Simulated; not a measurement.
# Sc2Cd2O6, a composed functional: a self-consistent calculation at fixed positions

Program: an electronic-structure code (development build), plane waves with its own PAW datasets. The cell is a known structure type with other elements put in, then strained and with its atoms displaced. It was generated, and needn't be a real material.

## Input

Lengths are in Å, energies in eV and positions fractional. Keys for the starting density, mixing and convergence are left out.

```yaml
crystal:
  lattice:
    - [2.760069, 4.777327, -0.033883]
    - [-2.740039, 4.765762, -0.038266]
    - [-0.002759, -3.218262, 4.958087]
  atoms:
    - { symbol: Sc, position: [0.205748, 0.224847, 0.636038] }
    - { symbol: Sc, position: [0.715478, 0.722419, 0.137423] }
    - { symbol: Cd, position: [0.996798, 0.964694, 0.995849] }
    - { symbol: Cd, position: [0.504316, 0.478949, 0.486866] }
    - { symbol: O, position: [0.128322, 0.399124, 0.327138] }
    - { symbol: O, position: [0.773052, 0.154913, 0.316218] }
    - { symbol: O, position: [0.411552, 0.749839, 0.304171] }
    - { symbol: O, position: [0.267658, 0.898903, 0.807531] }
    - { symbol: O, position: [0.904491, 0.639129, 0.82317] }
    - { symbol: O, position: [0.603464, 0.307526, 0.810679] }
kpoints:
  mp_grid: { grid: [4, 4, 4], shift: [0.0, 0.5, 0.0] }
magnetization:
  spin_polarized: false
scf:
  occupations: { method: gaussian, width: 0.1279 }
  lower_state_search: "off"
hamiltonian:
  pseudopotentials: { kind: paw }
  xc: { exchange: r2scan, correlation: pbesol }
basis:
  ecutwfc: 500
```

## Result

- Free energy: -24264.4289 eV per cell, -2426.4429 eV per atom (its zero depends on the PAW datasets)
- Energy extrapolated to zero smearing: -24264.4123 eV per cell
- Valence electrons: 98
- k-points at the start of the run: 32
- Spin: not polarised

Electrons near each atom are the smooth valence density's integral over a sphere (radii in Å: Sc 1.40, Cd 1.40, O 0.95). The spheres may overlap, only waves up to 11 Å⁻¹ are summed, and the values aren't ionic charges.

| Atom | Electrons |
|---|---|
| Sc 1 | 9.49 |
| Sc 2 | 9.39 |
| Cd 3 | 19.36 |
| Cd 4 | 19.42 |
| O 5 | 5.69 |
| O 6 | 5.77 |
| O 7 | 5.68 |
| O 8 | 5.64 |
| O 9 | 5.83 |
| O 10 | 5.66 |

Long-wave Fourier components of the smooth valence density, as its integral over the cell times exp(-iG·r), in electrons:

| h k l | d, Å | Re | Im |
|---|---|---|---|
| 0 0 1 | 4.934 | -0.18 | -0.86 |
| 1 1 -1 | 4.561 | 0.25 | 3.73 |
| 1 0 0 | 4.535 | -0.03 | 0.41 |
| 0 1 0 | 4.517 | -2.75 | 1.43 |
| 1 0 -1 | 4.023 | 19.2 | 6.48 |
| 0 1 -1 | 4.018 | 21.8 | 13.9 |
| 1 1 0 | 3.983 | 21.1 | -2.31 |
| 1 1 -2 | 2.946 | 28.5 | -8.50 |
| 1 0 1 | 2.916 | 31.2 | 12.1 |
| 0 1 1 | 2.908 | 30.1 | 17.7 |
| 2 1 -1 | 2.759 | 23.4 | 1.66 |
| 1 -1 0 | 2.750 | 25.8 | -4.27 |
| 1 2 -1 | 2.748 | 22.4 | 5.28 |
| 0 1 -2 | 2.523 | -0.07 | 3.65 |

This state isn't known to be the ground state.
